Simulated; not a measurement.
# Hf2Si2Se2, PBE: a self-consistent calculation at fixed positions

Program: an electronic-structure code (development build), plane waves with its own PAW datasets. The cell is a crystal's, with a point defect. It was generated, and needn't be a real material.

## Input

Lengths are in Å, energies in eV and positions fractional. Keys for the starting density, mixing and convergence are left out.

```yaml
crystal:
  lattice:
    - [3.600346, 0.024228, 0.006892]
    - [0.024228, 3.588438, -0.016139]
    - [0.015664, -0.036679, 8.189226]
  atoms:
    - { symbol: Hf, position: [0.006277, 0.997786, 0.999399] }
    - { symbol: Si, position: [0.501549, 0.503521, 0.01157] }
    - { symbol: Se, position: [0.994289, 0.499508, 0.615521] }
    - { symbol: Se, position: [0.496418, 0.009876, 0.386813] }
    - { symbol: Hf, position: [0.998386, 0.502231, 0.269703] }
    - { symbol: Si, position: [0.493209, 0.997649, 0.729568] }
kpoints:
  mp_grid: { grid: [5, 5, 3], shift: [0.0, 0.5, 0.5] }
magnetization:
  spin_polarized: false
scf:
  occupations: { method: gaussian, width: 0.0911 }
  lower_state_search: "off"
hamiltonian:
  pseudopotentials: { kind: paw }
  xc: pbe
basis:
  ecutwfc: 420
```

## Result

- Free energy: -43653.5346 eV per cell, -7275.5891 eV per atom (its zero depends on the PAW datasets)
- Energy extrapolated to zero smearing: -43653.5313 eV per cell
- Valence electrons: 92
- k-points at the start of the run: 38
- Spin: not polarised

Electrons near each atom are the smooth valence density's integral over a sphere (radii in Å: Hf 1.40, Si 1.40, Se 1.40). The spheres may overlap, only waves up to 11 Å⁻¹ are summed, and the values aren't ionic charges.

| Atom | Electrons |
|---|---|
| Hf 1 | 24.39 |
| Si 2 | 3.84 |
| Se 3 | 15.05 |
| Se 4 | 15.23 |
| Hf 5 | 24.19 |
| Si 6 | 3.12 |

Long-wave Fourier components of the smooth valence density, as the integral over the cell of the density times exp(-iG·r), in electrons:

| h k l | d, Å | Re | Im |
|---|---|---|---|
| 0 0 1 | 8.189 | 1.72 | -20.9 |
| 0 0 2 | 4.095 | 4.29 | 4.19 |
| 1 0 0 | 3.600 | 35.4 | -0.47 |
| 0 1 0 | 3.588 | -0.04 | -0.18 |
| 1 0 1 | 3.300 | 14.8 | -5.19 |
| 0 1 -1 | 3.297 | 19.3 | -3.77 |
| 1 0 -1 | 3.291 | 15.2 | 3.47 |
| 0 1 1 | 3.276 | 18.8 | 5.38 |
| 0 0 3 | 2.730 | 34.5 | 14.1 |
| 0 1 -2 | 2.711 | 30.1 | -16.3 |
| 1 0 2 | 2.709 | 0.59 | -16.5 |
| 1 0 -2 | 2.698 | -0.52 | 15.0 |
| 0 1 2 | 2.687 | 31.0 | 16.1 |
| 1 1 0 | 2.559 | -19.4 | -0.39 |

This state isn't known to be the ground state.
